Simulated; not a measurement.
# GeLuGaH, PBE: a self-consistent calculation at fixed positions

Program: an electronic-structure code (development build), plane waves with its own PAW datasets. The cell is a known structure type with other elements put in, then strained and with its atoms displaced. It was generated, and needn't be a real material.

## Input

Lengths are in Å, energies in eV and positions fractional. Keys for the starting density, mixing and convergence are left out.

```yaml
crystal:
  lattice:
    - [2.05636, 3.548988, -0.014053]
    - [-2.032431, 3.535172, -0.013069]
    - [-0.001178, -0.018748, 4.936667]
  atoms:
    - { symbol: Ge, position: [0.348795, 0.333554, 0.446033] }
    - { symbol: Lu, position: [0.011751, 0.997788, 0.975929] }
    - { symbol: Ga, position: [0.660414, 0.728621, 0.58606] }
    - { symbol: H, position: [0.674722, 0.646922, 0.881585] }
kpoints:
  mp_grid: { grid: [5, 5, 4], shift: [0.5, 0.0, 0.5] }
magnetization:
  spin_polarized: false
scf:
  occupations: { method: fermi_dirac }
  lower_state_search: "off"
hamiltonian:
  pseudopotentials: { kind: paw }
  xc: pbe
basis:
  ecutwfc: 420
```

## Result

- Free energy: -22826.1344 eV per cell, -5706.5336 eV per atom (its zero depends on the PAW datasets)
- Energy extrapolated to zero smearing: -22826.0914 eV per cell
- Valence electrons: 53
- k-points at the start of the run: 50
- Spin: not polarised

Electrons near each atom are the smooth valence density's integral over a sphere (radii in Å: Ge 1.40, Lu 1.40, Ga 1.40, H 0.66). The spheres may overlap, only waves up to 11 Å⁻¹ are summed, and the values aren't ionic charges.

| Atom | Electrons |
|---|---|
| Ge 1 | 13.07 |
| Lu 2 | 22.72 |
| Ga 3 | 12.57 |
| H 4 | 0.74 |

Long-wave Fourier components of the smooth valence density, as its integral over the cell times exp(-iG·r), in electrons:

| h k l | d, Å | Re | Im |
|---|---|---|---|
| 0 0 1 | 4.937 | 0.69 | 5.51 |
| 1 0 0 | 3.552 | 6.80 | -0.97 |
| 1 1 0 | 3.542 | 6.33 | 1.52 |
| 0 1 0 | 3.531 | 11.5 | 1.48 |
| 1 0 -1 | 2.889 | 32.2 | -1.70 |
| 1 1 -1 | 2.888 | 19.5 | -4.80 |
| 1 0 1 | 2.877 | 18.8 | 1.75 |
| 0 1 -1 | 2.877 | 29.3 | -2.48 |
| 1 1 1 | 2.868 | 32.0 | -4.50 |
| 0 1 1 | 2.867 | 14.0 | 4.02 |
| 0 0 2 | 2.468 | 24.9 | 3.27 |
| 2 1 0 | 2.051 | 27.2 | -5.30 |
| 1 -1 0 | 2.044 | 27.0 | 1.00 |
| 1 2 0 | 2.039 | 25.8 | -5.95 |

This state isn't known to be the ground state.
